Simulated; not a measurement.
# Eu2Rh3B5, a composed functional: a self-consistent calculation at fixed positions

Program: an electronic-structure code (development build), plane waves with its own PAW datasets. The cell is disordered. It was generated, and needn't be a real material.

## Input

Lengths are in Å, energies in eV and positions fractional. Keys for the starting density, mixing and convergence are left out.

```yaml
crystal:
  lattice:
    - [5.92131, -0.300166, -0.577004]
    - [-0.758878, 4.778372, -0.135696]
    - [-0.298395, 0.153892, 5.09594]
  atoms:
    - { symbol: Eu, position: [0.050435, 0.252302, 0.102434] }
    - { symbol: Eu, position: [0.353895, 0.805136, 0.408672] }
    - { symbol: Rh, position: [0.712748, 0.227062, 0.6487] }
    - { symbol: Rh, position: [0.472139, 0.476759, 0.896363] }
    - { symbol: B, position: [0.206245, 0.233155, 0.590028] }
    - { symbol: B, position: [0.62988, 0.896643, 0.075392] }
    - { symbol: Rh, position: [0.868957, 0.736729, 0.804285] }
    - { symbol: B, position: [0.922252, 0.748991, 0.24217] }
    - { symbol: B, position: [0.466521, 0.340026, 0.322898] }
    - { symbol: B, position: [0.993842, 0.503406, 0.510079] }
kpoints:
  mp_grid: { grid: [3, 4, 4], shift: [0.5, 0.0, 0.0] }
magnetization:
  spin_polarized: false
scf:
  occupations: { method: methfessel_paxton, width: 0.015 }
  lower_state_search: "off"
hamiltonian:
  pseudopotentials: { kind: paw }
  xc: { exchange: { pbe: 0.71, b88: 0.29 }, correlation: lda }
basis:
  ecutwfc: 420
```

## Result

- Free energy: -37852.5257 eV per cell, -3785.2526 eV per atom (its zero depends on the PAW datasets)
- Energy extrapolated to zero smearing: -37852.5256 eV per cell
- Valence electrons: 100
- k-points at the start of the run: 26
- Spin: not polarised

Electrons near each atom are the smooth valence density's integral over a sphere (radii in Å: Eu 1.40, Rh 1.40, B 1.15). The spheres may overlap, only waves up to 11 Å⁻¹ are summed, and the values aren't ionic charges.

| Atom | Electrons |
|---|---|
| Eu 1 | 15.09 |
| Eu 2 | 15.07 |
| Rh 3 | 16.52 |
| Rh 4 | 16.47 |
| B 5 | 2.66 |
| B 6 | 2.58 |
| Rh 7 | 16.47 |
| B 8 | 2.76 |
| B 9 | 2.69 |
| B 10 | 3.01 |

Long-wave Fourier components of the smooth valence density, as its integral over the cell times exp(-iG·r), in electrons:

| h k l | d, Å | Re | Im |
|---|---|---|---|
| 1 0 0 | 5.760 | -1.89 | 7.17 |
| 0 0 1 | 5.043 | 4.02 | 14.1 |
| 0 1 0 | 4.738 | -10.1 | -3.22 |
| 1 0 -1 | 4.130 | 30.5 | 5.75 |
| 1 -1 0 | 4.091 | 3.00 | 3.74 |
| 1 0 1 | 3.529 | -14.9 | -1.94 |
| 0 1 -1 | 3.491 | -11.0 | 3.93 |
| 0 1 1 | 3.417 | -10.7 | -13.0 |
| 1 1 0 | 3.341 | 10.1 | -1.11 |
| 1 -1 -1 | 3.333 | 14.7 | -2.64 |
| 1 -1 1 | 3.042 | 41.2 | 11.8 |
| 1 1 -1 | 2.932 | 11.8 | -3.07 |
| 2 0 0 | 2.880 | 6.83 | 12.4 |
| 2 -1 0 | 2.719 | 14.2 | -1.46 |

This state isn't known to be the ground state.
